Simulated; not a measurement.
# SmBAu3, PBE: a self-consistent calculation at fixed positions

Program: an electronic-structure code (development build), plane waves with its own PAW datasets. The cell is a known structure type with other elements put in, at an estimated volume. It was generated, and needn't be a real material.

## Input

Lengths are in Å, energies in eV and positions fractional. Keys for the starting density, mixing and convergence are left out.

```yaml
crystal:
  lattice:
    - [4.37228, 0.0, 0.0]
    - [0.0, 4.37228, 0.0]
    - [0.0, 0.0, 4.37228]
  atoms:
    - { symbol: Sm, position: [0.0, 0.0, 0.0] }
    - { symbol: B, position: [0.5, 0.5, 0.5] }
    - { symbol: Au, position: [0.0, 0.5, 0.5] }
    - { symbol: Au, position: [0.5, 0.0, 0.5] }
    - { symbol: Au, position: [0.5, 0.5, 0.0] }
kpoints:
  mp_grid: { grid: [4, 4, 4], shift: [0.0, 0.0, 0.0] }
magnetization:
  spin_polarized: false
scf:
  occupations: { method: fermi_dirac }
  lower_state_search: "off"
hamiltonian:
  pseudopotentials: { kind: paw }
  xc: pbe
basis:
  ecutwfc: 420
```

## Result

- Free energy: -47844.7095 eV per cell, -9568.9419 eV per atom (its zero depends on the PAW datasets)
- Energy extrapolated to zero smearing: -47844.3056 eV per cell
- Valence electrons: 76
- k-points at the start of the run: 10
- Spin: not polarised

Electrons near each atom are the smooth valence density's integral over a sphere (radii in Å: Sm 1.40, B 1.15, Au 1.40). The spheres may overlap, only waves up to 11 Å⁻¹ are summed, and the values aren't ionic charges.

| Atom | Electrons |
|---|---|
| Sm 1 | 13.78 |
| B 2 | 3.18 |
| Au 3 | 18.09 |
| Au 4 | 18.09 |
| Au 5 | 18.09 |

Long-wave Fourier components of the smooth valence density, as its integral over the cell times exp(-iG·r), in electrons:

| h k l | d, Å | Re | Im |
|---|---|---|---|
| 0 0 1 | 4.372 | -5.48 | 0.00 |
| 0 1 0 | 4.372 | -5.48 | 0.00 |
| 1 0 0 | 4.372 | -5.48 | 0.00 |
| 0 1 1 | 3.092 | -1.67 | 0.00 |
| 0 1 -1 | 3.092 | -1.67 | 0.00 |
| 1 0 1 | 3.092 | -1.67 | 0.00 |
| 1 0 -1 | 3.092 | -1.67 | 0.00 |
| 1 1 0 | 3.092 | -1.67 | 0.00 |
| 1 -1 0 | 3.092 | -1.67 | 0.00 |
| 1 1 1 | 2.524 | 35.6 | 0.00 |
| 1 1 -1 | 2.524 | 35.6 | 0.00 |
| 1 -1 1 | 2.524 | 35.6 | 0.00 |
| 1 -1 -1 | 2.524 | 35.6 | 0.00 |
| 0 0 2 | 2.186 | 30.8 | 0.00 |

This state isn't known to be the ground state.
